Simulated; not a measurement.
# NS2Cl6In, r2SCAN: a self-consistent calculation at fixed positions

Program: an electronic-structure code (development build), plane waves with its own PAW datasets. The cell is a known structure type with other elements put in, at an estimated volume, with no exact symmetry. It was generated, and needn't be a real material.

## Input

Lengths are in Å, energies in eV and positions fractional. Keys for the starting density, mixing and convergence are left out.

```yaml
crystal:
  lattice:
    - [0.03093675, -0.02170665, 7.00568546]
    - [4.60663903, -3.94802491, 3.53543238]
    - [4.58694868, 3.96113632, -3.49474241]
  atoms:
    - { symbol: "N", position: [0.009748, 0.503173, 0.512993] }
    - { symbol: S, position: [0.191992, 0.30339, 0.683869] }
    - { symbol: S, position: [0.810566, 0.667687, 0.292436] }
    - { symbol: Cl, position: [0.284782, 0.715747, 0.302507] }
    - { symbol: Cl, position: [0.743765, 0.284605, 0.708835] }
    - { symbol: In, position: [0.995712, 0.001143, 0.988471] }
    - { symbol: Cl, position: [0.216008, 0.173824, 0.160697] }
    - { symbol: Cl, position: [0.237084, 0.815244, 0.824097] }
    - { symbol: Cl, position: [0.753705, 0.187492, 0.177824] }
    - { symbol: Cl, position: [0.769779, 0.811714, 0.838229] }
kpoints:
  mp_grid: { grid: [4, 3, 3], shift: [0.0, 0.5, 0.0] }
magnetization:
  spin_polarized: false
scf:
  occupations: { method: fermi_dirac }
  lower_state_search: "off"
hamiltonian:
  pseudopotentials: { kind: paw }
  xc: r2scan
basis:
  ecutwfc: 500
```

## Result

- Free energy: -14310.4586 eV per cell, -1431.0459 eV per atom (its zero depends on the PAW datasets)
- Energy extrapolated to zero smearing: -14310.2547 eV per cell
- Valence electrons: 72
- k-points at the start of the run: 19
- Spin: not polarised

Electrons near each atom are the smooth valence density's integral over a sphere (radii in Å: N 1.02, S 1.32, Cl 1.28, In 1.40). The spheres may overlap, only waves up to 11 Å⁻¹ are summed, and the values aren't ionic charges.

| Atom | Electrons |
|---|---|
| N 1 | 5.39 |
| S 2 | 5.88 |
| S 3 | 5.64 |
| Cl 4 | 6.14 |
| Cl 5 | 6.23 |
| In 6 | 12.09 |
| Cl 7 | 6.25 |
| Cl 8 | 6.24 |
| Cl 9 | 6.15 |
| Cl 10 | 6.20 |

Long-wave Fourier components of the smooth valence density, as its integral over the cell times exp(-iG·r), in electrons:

| h k l | d, Å | Re | Im |
|---|---|---|---|
| 0 0 1 | 5.995 | 11.4 | 0.99 |
| 0 1 0 | 5.978 | 9.65 | -0.12 |
| 1 1 0 | 5.596 | 10.2 | -1.83 |
| 1 0 -1 | 5.548 | 9.27 | -0.37 |
| 1 1 -1 | 5.254 | 15.6 | -0.23 |
| 1 0 0 | 5.222 | 18.9 | 0.25 |
| 0 1 1 | 4.597 | 19.4 | 0.95 |
| 0 1 -1 | 3.944 | 18.3 | -0.51 |
| 2 1 -1 | 3.503 | 9.51 | -3.17 |
| 1 2 0 | 3.468 | 10.8 | -0.46 |
| 1 1 1 | 3.465 | 10.3 | 0.10 |
| 1 0 -2 | 3.451 | 9.90 | -0.92 |
| 1 -1 -1 | 3.436 | 13.6 | -0.94 |
| 1 2 -1 | 3.228 | 2.36 | -0.49 |

This state isn't known to be the ground state.
